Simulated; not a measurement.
# Ce8Sb4, r2SCAN: a self-consistent calculation at fixed positions

Program: an electronic-structure code (development build), plane waves with its own PAW datasets. The cell is a slab in vacuum. It was generated, and needn't be a real material.

## Input

Lengths are in Å, energies in eV and positions fractional. Keys for the starting density, mixing and convergence are left out.

```yaml
crystal:
  lattice:
    - [4.541064, 0.0, 0.0]
    - [1.887089, -9.272988, 0.0]
    - [0.0, 0.0, 17.097688]
  atoms:
    - { symbol: Ce, position: [0.4592, 0.092756, 0.18621] }
    - { symbol: Ce, position: [0.388317, 0.221053, 0.453312] }
    - { symbol: Ce, position: [0.969078, 0.032942, 0.06065] }
    - { symbol: Ce, position: [0.9402, 0.155133, 0.318018] }
    - { symbol: Ce, position: [0.117884, 0.757608, 0.238081] }
    - { symbol: Ce, position: [0.06316, 0.883832, 0.500423] }
    - { symbol: Ce, position: [0.8075, 0.424626, 0.14533] }
    - { symbol: Ce, position: [0.72461, 0.552025, 0.406585] }
    - { symbol: Sb, position: [0.364044, 0.286374, 0.024652] }
    - { symbol: Sb, position: [0.301877, 0.413083, 0.287765] }
    - { symbol: Sb, position: [0.590929, 0.781128, 0.095455] }
    - { symbol: Sb, position: [0.555757, 0.898135, 0.354004] }
kpoints:
  mp_grid: { grid: [4, 2, 1], shift: [0.0, 0.5, 0.0] }
magnetization:
  spin_polarized: false
scf:
  occupations: { method: methfessel_paxton, width: 0.0507 }
  lower_state_search: standard
hamiltonian:
  pseudopotentials: { kind: paw }
  xc: r2scan
basis:
  ecutwfc: 500
```

## Result

- Free energy: -78716.8499 eV per cell, -6559.7375 eV per atom (its zero depends on the PAW datasets)
- Energy extrapolated to zero smearing: -78716.8530 eV per cell
- Valence electrons: 156
- k-points at the start of the run: 4
- Spin: not polarised

Electrons near each atom are the smooth valence density's integral over a sphere (radii in Å: Ce 1.40, Sb 1.40). The spheres may overlap, only waves up to 11 Å⁻¹ are summed, and the values aren't ionic charges.

| Atom | Electrons |
|---|---|
| Ce 1 | 9.44 |
| Ce 2 | 9.30 |
| Ce 3 | 9.31 |
| Ce 4 | 9.43 |
| Ce 5 | 9.22 |
| Ce 6 | 9.21 |
| Ce 7 | 9.20 |
| Ce 8 | 9.21 |
| Sb 9 | 13.13 |
| Sb 10 | 13.24 |
| Sb 11 | 13.18 |
| Sb 12 | 13.22 |

Long-wave Fourier components of the smooth valence density, as its integral over the cell times exp(-iG·r), in electrons:

| h k l | d, Å | Re | Im |
|---|---|---|---|
| 0 0 1 | 17.098 | 0.47 | -92.6 |
| 0 1 0 | 9.273 | 14.8 | -10.0 |
| 0 0 2 | 8.549 | 5.84 | -0.30 |
| 0 1 1 | 8.151 | -4.71 | -12.0 |
| 0 1 -1 | 8.151 | 1.69 | -4.18 |
| 0 1 2 | 6.285 | 13.6 | -8.35 |
| 0 1 -2 | 6.285 | 5.43 | -0.74 |
| 0 0 3 | 5.699 | 9.47 | -26.3 |
| 0 1 3 | 4.856 | 1.16 | -18.6 |
| 0 1 -3 | 4.856 | -4.68 | -4.97 |
| 0 2 0 | 4.636 | -9.08 | 20.9 |
| 0 2 1 | 4.475 | -0.57 | -0.37 |
| 0 2 -1 | 4.475 | -21.7 | -0.16 |
| 1 0 0 | 4.450 | -17.0 | -5.54 |

This state isn't known to be the ground state.
